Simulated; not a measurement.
# Sb4Nb2, PBE: a self-consistent calculation at fixed positions

Program: an electronic-structure code (development build), plane waves with its own PAW datasets. The cell is strained, with displaced atoms. It was generated, and needn't be a real material.

## Input

Lengths are in Å, energies in eV and positions fractional. Keys for the starting density, mixing and convergence are left out.

```yaml
crystal:
  lattice:
    - [0.068455, 3.693488, 0.061277]
    - [5.120229, -1.750398, -0.03909]
    - [-0.910026, 1.707351, -7.198391]
  atoms:
    - { symbol: Sb, position: [0.367081, 0.72426, 0.856399] }
    - { symbol: Sb, position: [0.591662, 0.325099, 0.140791] }
    - { symbol: Sb, position: [0.800888, 0.235629, 0.540041] }
    - { symbol: Sb, position: [0.115275, 0.733348, 0.487377] }
    - { symbol: Nb, position: [0.188344, 0.117973, 0.822908] }
    - { symbol: Nb, position: [0.824831, 0.894084, 0.180925] }
kpoints:
  mp_grid: { grid: [5, 4, 3], shift: [0.0, 0.5, 0.0] }
magnetization:
  spin_polarized: false
scf:
  occupations: { method: fermi_dirac }
  lower_state_search: "off"
hamiltonian:
  pseudopotentials: { kind: paw }
  xc: pbe
basis:
  ecutwfc: 420
```

## Result

- Free energy: -35042.4026 eV per cell, -5840.4004 eV per atom (its zero depends on the PAW datasets)
- Energy extrapolated to zero smearing: -35042.3594 eV per cell
- Valence electrons: 86
- k-points at the start of the run: 30
- Spin: not polarised

Electrons near each atom are the smooth valence density's integral over a sphere (radii in Å: Sb 1.40, Nb 1.40). The spheres may overlap, only waves up to 11 Å⁻¹ are summed, and the values aren't ionic charges.

| Atom | Electrons |
|---|---|
| Sb 1 | 13.29 |
| Sb 2 | 13.18 |
| Sb 3 | 13.25 |
| Sb 4 | 13.20 |
| Nb 5 | 11.43 |
| Nb 6 | 11.21 |

Long-wave Fourier components of the smooth valence density, as its integral over the cell times exp(-iG·r), in electrons:

| h k l | d, Å | Re | Im |
|---|---|---|---|
| 0 0 1 | 7.228 | 0.35 | 2.31 |
| 0 1 0 | 5.110 | 7.87 | 0.54 |
| 0 1 -1 | 4.447 | 3.96 | -2.59 |
| 0 1 1 | 3.943 | -0.35 | 2.22 |
| 0 0 2 | 3.614 | 4.38 | -3.11 |
| 1 0 0 | 3.469 | 2.05 | 0.56 |
| 1 0 1 | 3.351 | 2.77 | -3.09 |
| 1 -1 1 | 3.351 | 8.21 | -4.42 |
| 1 -1 0 | 3.333 | -9.27 | -4.82 |
| 0 1 -2 | 3.145 | 9.85 | -1.42 |
| 1 0 -1 | 2.943 | -32.2 | -4.25 |
| 1 -1 2 | 2.812 | -26.4 | -3.94 |
| 0 1 2 | 2.788 | -19.5 | 2.40 |
| 1 -1 -1 | 2.782 | 22.5 | 5.93 |

This state isn't known to be the ground state.
